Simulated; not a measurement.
# EuGeSe4Li2, PBE: a self-consistent calculation at fixed positions

Program: an electronic-structure code (development build), plane waves with its own PAW datasets. The cell is a known structure type with other elements put in, then strained and with its atoms displaced. It was generated, and needn't be a real material.

## Input

Lengths are in Å, energies in eV and positions fractional. Keys for the starting density, mixing and convergence are left out.

```yaml
crystal:
  lattice:
    - [-3.362245, 3.286906, 3.772955]
    - [3.452435, -3.49323, 4.025112]
    - [3.339399, 3.470385, -3.948413]
  atoms:
    - { symbol: Eu, position: [0.990676, 0.019151, 0.044209] }
    - { symbol: Ge, position: [0.520044, 0.492474, 0.011471] }
    - { symbol: Se, position: [0.431818, 0.489545, 0.587188] }
    - { symbol: Se, position: [0.60403, 0.162704, 0.039831] }
    - { symbol: Se, position: [0.856592, 0.830004, 0.415318] }
    - { symbol: Se, position: [0.163381, 0.548476, 0.013675] }
    - { symbol: Li, position: [0.81188, 0.271196, 0.55242] }
    - { symbol: Li, position: [0.265584, 0.789162, 0.54995] }
kpoints:
  mp_grid: { grid: [4, 4, 4], shift: [0.5, 0.5, 0.0] }
magnetization:
  spin_polarized: false
scf:
  occupations: { method: fermi_dirac }
  lower_state_search: "off"
hamiltonian:
  pseudopotentials: { kind: paw }
  xc: pbe
basis:
  ecutwfc: 420
```

## Result

- Free energy: -35347.6619 eV per cell, -4418.4577 eV per atom (its zero depends on the PAW datasets)
- Energy extrapolated to zero smearing: -35347.1997 eV per cell
- Valence electrons: 101
- k-points at the start of the run: 32
- Spin: not polarised

Electrons near each atom are the smooth valence density's integral over a sphere (radii in Å: Eu 1.40, Ge 1.40, Se 1.40, Li 1.40). The spheres may overlap, only waves up to 11 Å⁻¹ are summed, and the values aren't ionic charges.

| Atom | Electrons |
|---|---|
| Eu 1 | 14.75 |
| Ge 2 | 13.42 |
| Se 3 | 15.09 |
| Se 4 | 15.21 |
| Se 5 | 15.26 |
| Se 6 | 15.18 |
| Li 7 | 2.78 |
| Li 8 | 2.95 |

Long-wave Fourier components of the smooth valence density, as its integral over the cell times exp(-iG·r), in electrons:

| h k l | d, Å | Re | Im |
|---|---|---|---|
| 0 1 -1 | 5.238 | -3.02 | -5.16 |
| 0 1 0 | 5.177 | -11.5 | 1.35 |
| 1 0 -1 | 5.062 | -9.65 | 5.78 |
| 1 0 0 | 4.974 | -5.58 | 3.75 |
| 1 -1 0 | 4.801 | 23.0 | 7.31 |
| 0 0 1 | 4.773 | 23.1 | -7.29 |
| 1 1 -1 | 3.894 | 4.20 | 3.94 |
| 1 -1 -1 | 3.395 | -11.9 | 3.27 |
| 1 -1 1 | 3.375 | -18.3 | 0.17 |
| 0 2 -1 | 3.106 | 22.3 | -32.9 |
| 1 1 -2 | 3.049 | 20.0 | 46.2 |
| 1 1 0 | 2.987 | 26.4 | 33.7 |
| 2 0 -1 | 2.949 | 17.8 | -38.9 |
| 1 -2 1 | 2.879 | 8.32 | -7.98 |

This state isn't known to be the ground state.
